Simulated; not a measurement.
# Y2S4Ni2, r2SCAN: a self-consistent calculation at fixed positions

Program: an electronic-structure code (development build), plane waves with its own PAW datasets. The cell is a known structure type with other elements put in, then strained and with its atoms displaced. It was generated, and needn't be a real material.

## Input

Lengths are in Å, energies in eV and positions fractional. Keys for the starting density, mixing and convergence are left out.

```yaml
crystal:
  lattice:
    - [1.845971, 3.496371, 0.048511]
    - [-2.055464, 3.617323, -0.01052]
    - [0.190217, 0.07068, 13.090254]
  atoms:
    - { symbol: "Y", position: [0.002584, 0.975095, 0.012547] }
    - { symbol: "Y", position: [0.953632, 0.018566, 0.504897] }
    - { symbol: S, position: [0.319239, 0.346871, 0.086042] }
    - { symbol: S, position: [0.749593, 0.655859, 0.580818] }
    - { symbol: S, position: [0.341355, 0.308498, 0.40905] }
    - { symbol: S, position: [0.661318, 0.649079, 0.907891] }
    - { symbol: Ni, position: [0.320909, 0.307535, 0.236168], spin: 2.0 }
    - { symbol: Ni, position: [0.671925, 0.654144, 0.748912], spin: 2.0 }
kpoints:
  mp_grid: { grid: [5, 5, 2], shift: [0.0, 0.5, 0.0] }
magnetization:
  spin_polarized: true
scf:
  occupations: { method: fermi_dirac, width: 0.0609 }
hamiltonian:
  pseudopotentials: { kind: paw }
  xc: r2scan
basis:
  ecutwfc: 500
```

## Result

- Free energy: -23040.7558 eV per cell, -2880.0945 eV per atom (its zero depends on the PAW datasets)
- Energy extrapolated to zero smearing: -23040.7525 eV per cell
- Valence electrons: 82
- k-points at the start of the run: 26
- Spin: collinear
- Total spin moment of the cell: about 2.0 μB

Electrons near each atom are the smooth valence density's integral over a sphere (radii in Å: Y 1.40, S 1.32, Ni 1.38). The spheres may overlap, only waves up to 11 Å⁻¹ are summed, and the values aren't ionic charges. The spin moments are the program's own, from other spheres that don't overlap.

| Atom | Electrons | Spin moment, μB |
|---|---|---|
| Y 1 | 9.12 | 0.00 |
| Y 2 | 9.22 | 0.00 |
| S 3 | 5.95 | 0.01 |
| S 4 | 5.74 | 0.01 |
| S 5 | 5.59 | 0.01 |
| S 6 | 5.64 | 0.01 |
| Ni 7 | 17.62 | 0.88 |
| Ni 8 | 17.48 | 0.96 |

Long-wave Fourier components of the smooth valence density, as its integral over the cell times exp(-iG·r), in electrons:

| h k l | d, Å | Re | Im |
|---|---|---|---|
| 0 0 1 | 13.085 | 1.26 | -0.56 |
| 0 0 2 | 6.543 | -6.10 | -4.52 |
| 0 0 3 | 4.362 | -4.41 | -1.55 |
| 1 1 0 | 3.552 | -12.4 | 0.24 |
| 0 1 0 | 3.506 | -8.20 | -1.76 |
| 1 1 1 | 3.438 | 29.4 | 2.94 |
| 1 1 -1 | 3.417 | -27.7 | -2.82 |
| 0 1 -1 | 3.405 | 29.7 | 4.13 |
| 0 1 1 | 3.369 | -31.7 | -3.22 |
| 1 0 0 | 3.331 | -6.20 | 1.67 |
| 0 0 4 | 3.271 | 31.4 | 1.96 |
| 1 0 1 | 3.253 | -32.2 | -3.89 |
| 1 0 -1 | 3.204 | 29.2 | -3.50 |
| 1 1 2 | 3.137 | 26.4 | 5.74 |

This state isn't known to be the ground state.
